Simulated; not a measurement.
# Si2Au, a composed functional: a self-consistent calculation at fixed positions

Program: an electronic-structure code (development build), plane waves with its own PAW datasets. The cell is a known structure type with other elements put in, then strained and with its atoms displaced. It was generated, and needn't be a real material.

## Input

Lengths are in Å, energies in eV and positions fractional. Keys for the starting density, mixing and convergence are left out.

```yaml
crystal:
  lattice:
    - [3.447319, -0.015511, 0.049275]
    - [-1.737093, 2.94947, 0.02888]
    - [0.053217, 0.06674, 3.658626]
  atoms:
    - { symbol: Si, position: [0.347487, 0.669905, 0.4988] }
    - { symbol: Si, position: [0.692866, 0.342165, 0.475688] }
    - { symbol: Au, position: [0.001054, 0.990174, 0.995723] }
kpoints:
  mp_grid: { grid: [4, 4, 3], shift: [0, 0, 0] }
magnetization:
  spin_polarized: false
scf:
  occupations: { method: fermi_dirac, width: 0.0264 }
hamiltonian:
  pseudopotentials: { kind: paw }
  xc: { exchange: pbe, correlation: pbe, exx: { coeff: 0.177 } }
basis:
  ecutwfc: 420
```

## Result

The hybrid ran on the mesh above. Its free energy and density were then corrected to a 6×6×5 mesh, by adding the change that a PBE run showed between the two meshes.

- Free energy: -14416.5336 eV per cell, -4805.5112 eV per atom (its zero depends on the PAW datasets)
- Valence electrons: 27
- k-points at the start of the run: 26
- Spin: not polarised

Electrons near each atom are the smooth valence density's integral over a sphere (radii in Å: Si 1.40, Au 1.40). The spheres may overlap, only waves up to 11 Å⁻¹ are summed, and the values aren't ionic charges.

| Atom | Electrons |
|---|---|
| Si 1 | 4.84 |
| Si 2 | 4.85 |
| Au 3 | 18.27 |

Long-wave Fourier components of the smooth valence density, as its integral over the cell times exp(-iG·r), in electrons:

| h k l | d, Å | Re | Im |
|---|---|---|---|
| 0 0 1 | 3.656 | 10.0 | 0.08 |
| 1 -1 0 | 2.986 | 10.4 | -0.69 |
| 1 0 0 | 2.961 | 10.6 | 0.06 |
| 0 1 0 | 2.940 | 10.4 | 0.76 |
| 1 0 1 | 2.351 | 9.48 | 0.16 |
| 0 1 1 | 2.333 | 9.31 | 0.81 |
| 1 -1 1 | 2.320 | 9.27 | -0.38 |
| 1 -1 -1 | 2.305 | 9.21 | -0.91 |
| 1 0 -1 | 2.253 | 8.80 | -0.33 |
| 0 1 -1 | 2.251 | 8.89 | 0.26 |
| 0 0 2 | 1.828 | 6.07 | 0.33 |
| 2 -1 0 | 1.723 | 4.76 | -0.29 |
| 1 -2 0 | 1.711 | 4.63 | -0.65 |
| 1 1 0 | 1.697 | 4.55 | 0.37 |

This state isn't known to be the ground state.
